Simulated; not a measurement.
# V2Cl4, PBE +U: a self-consistent calculation at fixed positions

Program: an electronic-structure code (development build), plane waves with its own PAW datasets. The cell is a known structure type with other elements put in, at an estimated volume. It was generated, and needn't be a real material.

## Input

Lengths are in Å, energies in eV and positions fractional. Keys for the starting density, mixing and convergence are left out.

```yaml
crystal:
  lattice:
    - [6.0239676, 0.0, 0.0]
    - [0.0, 6.0239676, 0.0]
    - [0.0, 0.0, 3.95986521]
  atoms:
    - { symbol: V, position: [0.0, 0.0, 0.0], spin: 3.0 }
    - { symbol: V, position: [0.5, 0.5, 0.5], spin: 3.0 }
    - { symbol: Cl, position: [0.304, 0.304, 0.0] }
    - { symbol: Cl, position: [0.696, 0.696, 0.0] }
    - { symbol: Cl, position: [0.804, 0.196, 0.5] }
    - { symbol: Cl, position: [0.196, 0.804, 0.5] }
kpoints:
  mp_grid: { grid: [3, 3, 5], shift: [0.5, 0.5, 0.0] }
magnetization:
  spin_polarized: true
scf:
  occupations: { method: fermi_dirac, width: 0.0347 }
hamiltonian:
  pseudopotentials: { kind: paw }
  xc: pbe
  hubbard:
    projectors: all-electron-ortho-atomic
    sites: [{ species: V, l: d, u_eff: 2.15 }]
basis:
  ecutwfc: 420
```

## Result

- Free energy: -10147.9009 eV per cell, -1691.3168 eV per atom (its zero depends on the PAW datasets)
- Energy extrapolated to zero smearing: -10147.9009 eV per cell
- Valence electrons: 54
- k-points at the start of the run: 9
- Spin: collinear
- Total spin moment of the cell: about 6.0 μB

Electrons near each atom are the smooth valence density's integral over a sphere (radii in Å: V 1.40, Cl 1.28). The spheres may overlap, only waves up to 11 Å⁻¹ are summed, and the values aren't ionic charges. The spin moments are the program's own, from other spheres that don't overlap.

| Atom | Electrons | Spin moment, μB |
|---|---|---|
| V 1 | 11.69 | 2.57 |
| V 2 | 11.69 | 2.57 |
| Cl 3 | 6.25 | -0.01 |
| Cl 4 | 6.25 | -0.01 |
| Cl 5 | 6.25 | -0.01 |
| Cl 6 | 6.25 | -0.01 |

Long-wave Fourier components of the smooth valence density, as the integral over the cell of the density times exp(-iG·r), in electrons:

| h k l | d, Å | Re | Im |
|---|---|---|---|
| 1 1 0 | 4.260 | 22.1 | 0.00 |
| 1 -1 0 | 4.260 | 22.1 | 0.00 |
| 0 1 1 | 3.309 | 12.3 | 0.00 |
| 0 1 -1 | 3.309 | 12.3 | 0.00 |
| 1 0 1 | 3.309 | 12.3 | 0.00 |
| 1 0 -1 | 3.309 | 12.3 | 0.00 |
| 0 2 0 | 3.012 | 5.80 | 0.00 |
| 2 0 0 | 3.012 | 5.80 | 0.00 |
| 1 1 1 | 2.900 | -11.9 | 0.00 |
| 1 1 -1 | 2.900 | -11.9 | 0.00 |
| 1 -1 1 | 2.900 | 11.9 | 0.00 |
| 1 -1 -1 | 2.900 | 11.9 | 0.00 |
| 1 2 0 | 2.694 | 7.03 | 0.00 |
| 1 -2 0 | 2.694 | -7.03 | 0.00 |

This state isn't known to be the ground state.
